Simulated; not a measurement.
# YGa2, a composed functional: a self-consistent calculation at fixed positions

Program: an electronic-structure code (development build), plane waves with its own PAW datasets. The cell is a known structure type with other elements put in, at an estimated volume. It was generated, and needn't be a real material.

## Input

Lengths are in Å, energies in eV and positions fractional. Keys for the starting density, mixing and convergence are left out.

```yaml
crystal:
  lattice:
    - [0.0, 3.043804, 3.043804]
    - [3.043804, 0.0, 3.043804]
    - [3.043804, 3.043804, 0.0]
  atoms:
    - { symbol: "Y", position: [0.0, 0.0, 0.0] }
    - { symbol: Ga, position: [0.25, 0.25, 0.25] }
    - { symbol: Ga, position: [0.75, 0.75, 0.75] }
kpoints:
  mp_grid: { grid: [3, 3, 3], shift: [0, 0, 0] }
magnetization:
  spin_polarized: false
scf:
  occupations: { method: fermi_dirac, width: 0.0298 }
hamiltonian:
  pseudopotentials: { kind: paw }
  xc:
    exchange: pbe
    correlation: pbe
    exx: { coeff: 0.398, omega: 0.113 }
basis:
  ecutwfc: 420
```

## Result

The hybrid ran on the mesh above. Its free energy and density were then corrected to a 5×5×5 mesh, by adding the change that a PBE run showed between the two meshes.

- Free energy: -11418.9004 eV per cell, -3806.3001 eV per atom (its zero depends on the PAW datasets)
- Valence electrons: 37
- k-points at the start of the run: 4
- Spin: not polarised

Electrons near each atom are the smooth valence density's integral over a sphere (radii in Å: Y 1.40, Ga 1.40). The spheres may overlap, only waves up to 11 Å⁻¹ are summed, and the values aren't ionic charges.

| Atom | Electrons |
|---|---|
| Y 1 | 9.45 |
| Ga 2 | 12.22 |
| Ga 3 | 12.22 |

Long-wave Fourier components of the smooth valence density, as its integral over the cell times exp(-iG·r), in electrons:

| h k l | d, Å | Re | Im |
|---|---|---|---|
| 0 0 1 | 3.515 | 6.15 | 0.00 |
| 0 1 0 | 3.515 | 6.15 | 0.00 |
| 1 0 0 | 3.515 | 6.15 | 0.00 |
| 1 1 1 | 3.515 | 6.15 | 0.00 |
| 0 1 1 | 3.044 | -12.9 | 0.00 |
| 1 0 1 | 3.044 | -12.9 | 0.00 |
| 1 1 0 | 3.044 | -12.9 | 0.00 |
| 0 1 -1 | 2.152 | 17.9 | 0.00 |
| 1 0 -1 | 2.152 | 17.9 | 0.00 |
| 1 1 2 | 2.152 | 17.9 | 0.00 |
| 1 2 1 | 2.152 | 17.9 | 0.00 |
| 1 -1 0 | 2.152 | 17.9 | 0.00 |
| 2 1 1 | 2.152 | 17.9 | 0.00 |
| 0 1 2 | 1.835 | 2.32 | 0.00 |

This state isn't known to be the ground state.
